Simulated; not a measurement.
# Nd4Co4SiC2, r2SCAN: a self-consistent calculation at fixed positions

Program: an electronic-structure code (development build), plane waves with its own PAW datasets. The cell is a crystal's, with a point defect. It was generated, and needn't be a real material.

## Input

Lengths are in Å, energies in eV and positions fractional. Keys for the starting density, mixing and convergence are left out.

```yaml
crystal:
  lattice:
    - [-1.922666, 3.189245, 4.354432]
    - [7.859538, 0.06956, 0.027842]
    - [1.975947, 2.940909, -4.160642]
  atoms:
    - { symbol: Nd, position: [0.336102, 0.413734, 0.72054] }
    - { symbol: Nd, position: [0.344699, 0.914301, 0.729718] }
    - { symbol: Nd, position: [0.75063, 0.109392, 0.328103] }
    - { symbol: Nd, position: [0.683023, 0.578314, 0.310498] }
    - { symbol: Co, position: [0.768979, 0.247142, 0.786561] }
    - { symbol: Co, position: [0.786112, 0.75191, 0.741266] }
    - { symbol: Co, position: [0.210921, 0.24507, 0.253579] }
    - { symbol: Co, position: [0.200939, 0.756747, 0.216893] }
    - { symbol: Si, position: [0.032676, 0.01074, 0.981767] }
    - { symbol: C, position: [0.504433, 0.24614, 0.483545] }
    - { symbol: C, position: [0.46784, 0.743998, 0.486482] }
kpoints:
  mp_grid: { grid: [4, 3, 4], shift: [0.5, 0.5, 0.0] }
magnetization:
  spin_polarized: false
scf:
  occupations: { method: gaussian, width: 0.0149 }
  lower_state_search: standard
hamiltonian:
  pseudopotentials: { kind: paw }
  xc: r2scan
total_charge: -2
basis:
  ecutwfc: 500
```

## Result

- Free energy: -51011.4371 eV per cell, -4637.4034 eV per atom (its zero depends on the PAW datasets)
- Energy extrapolated to zero smearing: -51011.4335 eV per cell
- Valence electrons: 138
- k-points at the start of the run: 24
- Spin: not polarised

Electrons near each atom are the smooth valence density's integral over a sphere (radii in Å: Nd 1.40, Co 1.39, Si 1.40, C 1.06). The spheres may overlap, only waves up to 11 Å⁻¹ are summed, and the values aren't ionic charges.

| Atom | Electrons |
|---|---|
| Nd 1 | 11.73 |
| Nd 2 | 11.73 |
| Nd 3 | 11.76 |
| Nd 4 | 11.74 |
| Co 5 | 17.32 |
| Co 6 | 17.14 |
| Co 7 | 17.50 |
| Co 8 | 17.55 |
| Si 9 | 3.61 |
| C 10 | 4.37 |
| C 11 | 4.25 |

Long-wave Fourier components of the smooth valence density, as its integral over the cell times exp(-iG·r), in electrons:

| h k l | d, Å | Re | Im |
|---|---|---|---|
| 0 1 0 | 7.153 | 3.57 | -2.23 |
| 1 0 0 | 5.129 | -5.87 | 1.90 |
| 0 0 1 | 4.824 | -10.3 | 1.25 |
| 1 -1 0 | 4.667 | 3.42 | -1.47 |
| 0 1 1 | 4.614 | 0.77 | 1.63 |
| 1 -1 -1 | 4.588 | -5.01 | -0.11 |
| 1 0 -1 | 4.258 | 37.0 | 3.44 |
| 1 1 0 | 3.801 | 7.17 | -0.55 |
| 0 1 -1 | 3.579 | 3.51 | -0.47 |
| 0 2 0 | 3.576 | -45.2 | -0.87 |
| 1 -2 -1 | 3.559 | -50.0 | -2.76 |
| 0 2 1 | 3.333 | -25.9 | 6.45 |
| 1 -2 0 | 3.281 | -34.4 | 2.98 |
| 1 1 -1 | 3.133 | 8.59 | 3.10 |

This state isn't known to be the ground state.
